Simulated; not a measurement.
# S2Dy2F2, r2SCAN with spin-orbit coupling: a self-consistent calculation at fixed positions

Program: an electronic-structure code (development build), plane waves with its own PAW datasets. The cell is a known structure type with other elements put in, at an estimated volume. It was generated, and needn't be a real material.

## Input

Lengths are in Å, energies in eV and positions fractional. Keys for the starting density, mixing and convergence are left out.

```yaml
crystal:
  lattice:
    - [3.836671, 0.0, 0.0]
    - [0.0, 3.836671, 0.0]
    - [0.0, 0.0, 6.712258]
  atoms:
    - { symbol: S, position: [0.25, 0.25, 0.6485] }
    - { symbol: S, position: [0.75, 0.75, 0.3515] }
    - { symbol: Dy, position: [0.25, 0.25, 0.231], spin: 5, spin_axis: [0.0, 0.0, 1.0] }
    - { symbol: Dy, position: [0.75, 0.75, 0.769], spin: -5, spin_axis: [0.0, 0.0, 1.0] }
    - { symbol: F, position: [0.75, 0.25, 0.0] }
    - { symbol: F, position: [0.25, 0.75, 0.0] }
kpoints:
  mp_grid: { grid: [5, 5, 3], shift: [0.5, 0.5, 0.0] }
magnetization:
  noncollinear: true
  spin_orbit: true
scf:
  occupations: { method: fermi_dirac, width: 0.1129 }
hamiltonian:
  pseudopotentials: { kind: paw_fr }
  xc: r2scan
basis:
  ecutwfc: 500
```

## Result

- Free energy: -24639.9411 eV per cell, -4106.6569 eV per atom (its zero depends on the PAW datasets)
- Energy extrapolated to zero smearing: -24639.9322 eV per cell
- Valence electrons: 66
- k-points at the start of the run: 13
- Spin: spinor wavefunctions
- Total spin moment of the cell: about (0.0, 0.0, 0.0) μB

Electrons near each atom are the smooth valence density's integral over a sphere (radii in Å: S 1.32, Dy 1.40, F 0.96). The spheres may overlap, only waves up to 11 Å⁻¹ are summed, and the values aren't ionic charges. The spin moments are the program's own, under a smooth weight round each atom that overlaps its neighbours', so an atom can show some of a neighbour's spin and they needn't add up to the total.

| Atom | Electrons | Spin moment (x, y, z), μB |
|---|---|---|
| S 1 | 5.49 | 0.00, 0.00, -0.01 |
| S 2 | 5.49 | 0.00, 0.00, 0.01 |
| Dy 3 | 17.60 | 0.00, 0.00, 4.75 |
| Dy 4 | 17.60 | 0.00, 0.00, -4.75 |
| F 5 | 6.76 | 0.00, 0.00, 0.00 |
| F 6 | 6.76 | 0.00, 0.00, 0.00 |

Long-wave Fourier components of the smooth valence density, as its integral over the cell times exp(-iG·r), in electrons:

| h k l | d, Å | Re | Im |
|---|---|---|---|
| 0 0 1 | 6.712 | 11.4 | 0.00 |
| 0 0 2 | 3.356 | -16.5 | 0.00 |
| 0 1 1 | 3.331 | -21.4 | 0.00 |
| 0 1 -1 | 3.331 | 21.4 | 0.00 |
| 1 0 1 | 3.331 | -21.4 | 0.00 |
| 1 0 -1 | 3.331 | 21.4 | 0.00 |
| 1 1 0 | 2.713 | -17.2 | 0.00 |
| 1 -1 0 | 2.713 | 17.2 | 0.00 |
| 0 1 2 | 2.526 | -8.71 | 0.00 |
| 0 1 -2 | 2.526 | 8.71 | 0.00 |
| 1 0 2 | 2.526 | -8.71 | 0.00 |
| 1 0 -2 | 2.526 | 8.71 | 0.00 |
| 1 1 1 | 2.515 | 9.51 | 0.00 |
| 1 1 -1 | 2.515 | 9.51 | 0.00 |

This state isn't known to be the ground state. An open f shell has many self-consistent states, and a run often ends in a higher one.
